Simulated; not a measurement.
# I4Ag4Ho2Si4Co2, PBE: a self-consistent calculation at fixed positions

Program: an electronic-structure code (development build), plane waves with its own PAW datasets. The cell is a stack of two films. It was generated, and needn't be a real material.

## Input

Lengths are in Å, energies in eV and positions fractional. Keys for the starting density, mixing and convergence are left out.

```yaml
crystal:
  lattice:
    - [4.279164, 0.005448, 0.007769]
    - [1.148284, -3.953993, -0.002902]
    - [0.043389, 0.03022, 23.923877]
  atoms:
    - { symbol: I, position: [0.570887, 0.84861, 0.234308] }
    - { symbol: I, position: [0.577663, 0.829251, 0.579133] }
    - { symbol: I, position: [0.909873, 0.169824, 0.060283] }
    - { symbol: I, position: [0.894381, 0.16336, 0.408607] }
    - { symbol: Ag, position: [0.571626, 0.841875, 0.10826] }
    - { symbol: Ag, position: [0.553426, 0.851114, 0.451968] }
    - { symbol: Ag, position: [0.904831, 0.158932, 0.280393] }
    - { symbol: Ag, position: [0.899534, 0.161257, 0.624669] }
    - { symbol: Ho, position: [0.09699, 0.069098, 0.781498] }
    - { symbol: Ho, position: [0.111106, 0.583801, 0.912327] }
    - { symbol: Si, position: [0.602625, 0.558416, 0.998074] }
    - { symbol: Si, position: [0.599629, 0.062174, 0.693079] }
    - { symbol: Si, position: [0.587948, 0.080861, 0.868452] }
    - { symbol: Si, position: [0.59061, 0.577493, 0.817217] }
    - { symbol: Co, position: [0.582495, 0.581795, 0.732433] }
    - { symbol: Co, position: [0.611833, 0.073319, 0.956474] }
kpoints:
  mp_grid: { grid: [5, 5, 1], shift: [0.0, 0.5, 0.5] }
magnetization:
  spin_polarized: false
scf:
  occupations: { method: fermi_dirac }
  lower_state_search: "off"
hamiltonian:
  pseudopotentials: { kind: paw }
  xc: pbe
basis:
  ecutwfc: 420
```

## Result

- Free energy: -95840.5674 eV per cell, -5990.0355 eV per atom (its zero depends on the PAW datasets)
- Energy extrapolated to zero smearing: -95839.8675 eV per cell
- Valence electrons: 236
- k-points at the start of the run: 13
- Spin: not polarised

Electrons near each atom are the smooth valence density's integral over a sphere (radii in Å: I 1.40, Ag 1.40, Ho 1.40, Si 1.40, Co 1.39). The spheres may overlap, only waves up to 11 Å⁻¹ are summed, and the values aren't ionic charges.

| Atom | Electrons |
|---|---|
| I 1 | 15.19 |
| I 2 | 15.20 |
| I 3 | 15.27 |
| I 4 | 15.20 |
| Ag 5 | 18.07 |
| Ag 6 | 18.09 |
| Ag 7 | 18.07 |
| Ag 8 | 18.30 |
| Ho 9 | 19.12 |
| Ho 10 | 19.09 |
| Si 11 | 3.69 |
| Si 12 | 3.69 |
| Si 13 | 3.84 |
| Si 14 | 3.98 |
| Co 15 | 17.11 |
| Co 16 | 17.09 |

Long-wave Fourier components of the smooth valence density, as its integral over the cell times exp(-iG·r), in electrons:

| h k l | d, Å | Re | Im |
|---|---|---|---|
| 0 0 1 | 23.924 | 11.1 | 16.1 |
| 0 0 2 | 11.962 | -0.02 | 2.76 |
| 0 0 3 | 7.975 | 10.5 | -1.98 |
| 0 0 4 | 5.981 | 8.09 | 7.83 |
| 0 0 5 | 4.785 | 2.27 | -12.5 |
| 1 0 0 | 4.111 | -9.85 | 56.1 |
| 1 0 1 | 4.054 | 22.0 | -7.49 |
| 1 0 -1 | 4.049 | -15.7 | -18.5 |
| 0 0 6 | 3.987 | -89.7 | 48.1 |
| 0 1 0 | 3.955 | 59.0 | 0.82 |
| 0 1 -1 | 3.904 | -11.4 | 19.7 |
| 0 1 1 | 3.901 | -9.88 | -21.4 |
| 1 0 2 | 3.893 | 8.74 | 29.3 |
| 1 0 -2 | 3.883 | -32.7 | -13.9 |

This state isn't known to be the ground state.
